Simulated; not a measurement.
# H5Cs2SiBe2, PBE: a self-consistent calculation at fixed positions

Program: an electronic-structure code (development build), plane waves with its own PAW datasets. The cell is a crystal's, with a point defect. It was generated, and needn't be a real material.

## Input

Lengths are in Å, energies in eV and positions fractional. Keys for the starting density, mixing and convergence are left out.

```yaml
crystal:
  lattice:
    - [5.014745, -0.045691, 0.009222]
    - [-0.053212, 5.788038, -0.031887]
    - [-2.367845, -0.01839, 7.329942]
  atoms:
    - { symbol: H, position: [0.924641, 0.256375, 0.638037] }
    - { symbol: H, position: [0.118857, 0.759682, 0.372184] }
    - { symbol: Cs, position: [0.1579, 0.748486, 0.748966] }
    - { symbol: Cs, position: [0.790439, 0.228053, 0.226145] }
    - { symbol: Si, position: [0.672584, 0.465963, 0.828037] }
    - { symbol: H, position: [0.328959, 0.935772, 0.170527] }
    - { symbol: H, position: [0.303278, 0.529267, 0.1826] }
    - { symbol: H, position: [0.699274, 0.054923, 0.825872] }
    - { symbol: Be, position: [0.741844, 0.23901, 0.753281] }
    - { symbol: Be, position: [0.22588, 0.75007, 0.228085] }
kpoints:
  mp_grid: { grid: [4, 3, 3], shift: [0.0, 0.0, 0.0] }
magnetization:
  spin_polarized: false
scf:
  occupations: { method: fermi_dirac }
hamiltonian:
  pseudopotentials: { kind: paw }
  xc: pbe
total_charge: -2
basis:
  ecutwfc: 420
```

## Result

- Free energy: -12228.9444 eV per cell, -1222.8944 eV per atom (its zero depends on the PAW datasets)
- Energy extrapolated to zero smearing: -12228.8905 eV per cell
- Valence electrons: 33
- k-points at the start of the run: 19
- Spin: not polarised

Electrons near each atom are the smooth valence density's integral over a sphere (radii in Å: H 0.66, Cs 1.40, Si 1.40, Be 1.31). The spheres may overlap, only waves up to 11 Å⁻¹ are summed, and the values aren't ionic charges.

| Atom | Electrons |
|---|---|
| H 1 | 0.66 |
| H 2 | 0.72 |
| Cs 3 | 6.80 |
| Cs 4 | 6.77 |
| Si 5 | 3.71 |
| H 6 | 0.74 |
| H 7 | 0.70 |
| H 8 | 0.74 |
| Be 9 | 3.22 |
| Be 10 | 2.45 |

Long-wave Fourier components of the smooth valence density, as its integral over the cell times exp(-iG·r), in electrons:

| h k l | d, Å | Re | Im |
|---|---|---|---|
| 0 0 1 | 7.334 | 2.98 | 2.48 |
| 0 1 0 | 5.787 | -1.28 | -0.41 |
| 1 0 0 | 4.774 | 3.82 | 2.13 |
| 1 0 -1 | 4.714 | -4.01 | 0.78 |
| 0 1 -1 | 4.567 | 4.77 | 1.21 |
| 0 1 1 | 4.519 | -6.12 | -2.82 |
| 1 -1 0 | 3.721 | -10.9 | -1.42 |
| 1 -1 -1 | 3.679 | -4.21 | -0.86 |
| 0 0 2 | 3.667 | -12.8 | -0.65 |
| 1 1 0 | 3.646 | 12.0 | 1.20 |
| 1 1 -1 | 3.631 | 1.97 | -0.46 |
| 1 0 1 | 3.537 | -0.35 | 1.95 |
| 1 0 -2 | 3.465 | -0.92 | -0.14 |
| 0 1 -2 | 3.113 | 1.22 | 0.58 |

This state isn't known to be the ground state.
